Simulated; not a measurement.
# Lu2K4, a composed functional: a self-consistent calculation at fixed positions

Program: an electronic-structure code (development build), plane waves with its own PAW datasets. The cell is a known structure type with other elements put in, then strained and with its atoms displaced. It was generated, and needn't be a real material.

## Input

Lengths are in Å, energies in eV and positions fractional. Keys for the starting density, mixing and convergence are left out.

```yaml
crystal:
  lattice:
    - [-0.03129, 4.684201, 4.699504]
    - [4.684163, -0.021401, 4.689614]
    - [4.61918, 4.609329, 0.043582]
  atoms:
    - { symbol: Lu, position: [0.014308, 0.02166, 0.981854] }
    - { symbol: Lu, position: [0.239893, 0.244589, 0.244577] }
    - { symbol: K, position: [0.650371, 0.630347, 0.605075] }
    - { symbol: K, position: [0.131736, 0.59678, 0.647297] }
    - { symbol: K, position: [0.615646, 0.631223, 0.125605] }
    - { symbol: K, position: [0.626481, 0.122939, 0.62436] }
kpoints:
  mp_grid: { grid: [4, 4, 4], shift: [0.5, 0.0, 0.5] }
magnetization:
  spin_polarized: false
scf:
  occupations: { method: fermi_dirac, width: 0.0238 }
  lower_state_search: "off"
hamiltonian:
  pseudopotentials: { kind: paw }
  xc: { exchange: b88, correlation: lyp }
basis:
  ecutwfc: 420
```

## Result

- Free energy: -35680.1278 eV per cell, -5946.6880 eV per atom (its zero depends on the PAW datasets)
- Energy extrapolated to zero smearing: -35680.1199 eV per cell
- Valence electrons: 86
- k-points at the start of the run: 32
- Spin: not polarised

Electrons near each atom are the smooth valence density's integral over a sphere (radii in Å: Lu 1.40, K 1.40). The spheres may overlap, only waves up to 11 Å⁻¹ are summed, and the values aren't ionic charges.

| Atom | Electrons |
|---|---|
| Lu 1 | 22.74 |
| Lu 2 | 22.74 |
| K 3 | 7.94 |
| K 4 | 7.95 |
| K 5 | 7.94 |
| K 6 | 7.95 |

Long-wave Fourier components of the smooth valence density, as its integral over the cell times exp(-iG·r), in electrons:

| h k l | d, Å | Re | Im |
|---|---|---|---|
| 1 0 0 | 5.432 | 13.3 | -13.3 |
| 0 1 0 | 5.417 | 11.8 | -15.1 |
| 1 1 1 | 5.384 | 9.05 | 8.55 |
| 0 0 1 | 5.317 | 12.3 | -9.16 |
| 1 1 0 | 4.672 | -2.50 | -6.66 |
| 0 1 1 | 4.667 | 1.07 | -1.86 |
| 1 0 1 | 4.657 | 0.67 | -1.65 |
| 1 -1 0 | 3.331 | 36.1 | 2.52 |
| 2 1 1 | 3.317 | 35.4 | 1.74 |
| 1 2 1 | 3.314 | 35.0 | -0.23 |
| 1 0 -1 | 3.290 | 35.2 | -5.51 |
| 0 1 -1 | 3.279 | 34.8 | -3.51 |
| 1 1 2 | 3.263 | 35.4 | 1.93 |
| 0 2 1 | 2.833 | 20.0 | 21.8 |

This state isn't known to be the ground state.
